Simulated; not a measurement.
# LiCs2Be6Ga, r2SCAN: a self-consistent calculation at fixed positions

Program: an electronic-structure code (development build), plane waves with its own PAW datasets. The cell is a known structure type with other elements put in, at an estimated volume. It was generated, and needn't be a real material.

## Input

Lengths are in Å, energies in eV and positions fractional. Keys for the starting density, mixing and convergence are left out.

```yaml
crystal:
  lattice:
    - [3.03151, 5.250727, 0.0]
    - [-3.03151, 5.250727, 0.0]
    - [0.0, 0.0, 4.934633]
  atoms:
    - { symbol: Li, position: [0.0, 0.0, 0.5] }
    - { symbol: Cs, position: [0.3333, 0.3333, 0.2699] }
    - { symbol: Cs, position: [0.6666, 0.6667, 0.7301] }
    - { symbol: Be, position: [0.1388, 0.1392, 0.7618] }
    - { symbol: Be, position: [0.722, 0.1388, 0.7618] }
    - { symbol: Be, position: [0.1392, 0.722, 0.7618] }
    - { symbol: Be, position: [0.278, 0.8608, 0.2382] }
    - { symbol: Be, position: [0.8608, 0.8612, 0.2382] }
    - { symbol: Be, position: [0.8612, 0.278, 0.2382] }
    - { symbol: Ga, position: [0.0, 0.0, 0.0] }
kpoints:
  mp_grid: { grid: [4, 4, 4], shift: [0.0, 0.0, 0.0] }
magnetization:
  spin_polarized: false
scf:
  occupations: { method: fermi_dirac }
  lower_state_search: "off"
hamiltonian:
  pseudopotentials: { kind: paw }
  xc: r2scan
basis:
  ecutwfc: 500
```

## Result

- Free energy: -15908.8800 eV per cell, -1590.8880 eV per atom (its zero depends on the PAW datasets)
- Energy extrapolated to zero smearing: -15908.8275 eV per cell
- Valence electrons: 46
- k-points at the start of the run: 24
- Spin: not polarised

Electrons near each atom are the smooth valence density's integral over a sphere (radii in Å: Li 1.40, Cs 1.40, Be 1.31, Ga 1.40). The spheres may overlap, only waves up to 11 Å⁻¹ are summed, and the values aren't ionic charges.

| Atom | Electrons |
|---|---|
| Li 1 | 4.41 |
| Cs 2 | 6.83 |
| Cs 3 | 6.83 |
| Be 4 | 2.08 |
| Be 5 | 2.08 |
| Be 6 | 2.08 |
| Be 7 | 2.08 |
| Be 8 | 2.08 |
| Be 9 | 2.08 |
| Ga 10 | 13.82 |

Long-wave Fourier components of the smooth valence density, as its integral over the cell times exp(-iG·r), in electrons:

| h k l | d, Å | Re | Im |
|---|---|---|---|
| 0 1 0 | 5.251 | 10.9 | 0.00 |
| 1 0 0 | 5.251 | 10.9 | 0.00 |
| 1 1 0 | 5.251 | 10.9 | 0.00 |
| 0 0 1 | 4.935 | 7.62 | 0.00 |
| 0 1 1 | 3.596 | 2.37 | 0.00 |
| 0 1 -1 | 3.596 | 14.5 | 0.00 |
| 1 0 1 | 3.596 | 2.37 | 0.00 |
| 1 0 -1 | 3.596 | 14.5 | 0.00 |
| 1 1 1 | 3.596 | 14.5 | 0.00 |
| 1 1 -1 | 3.596 | 2.37 | 0.00 |
| 1 -1 0 | 3.031 | 16.7 | 0.01 |
| 1 2 0 | 3.031 | 16.7 | 0.01 |
| 2 1 0 | 3.031 | 16.7 | 0.00 |
| 0 2 0 | 2.625 | 7.18 | 0.00 |

This state isn't known to be the ground state.
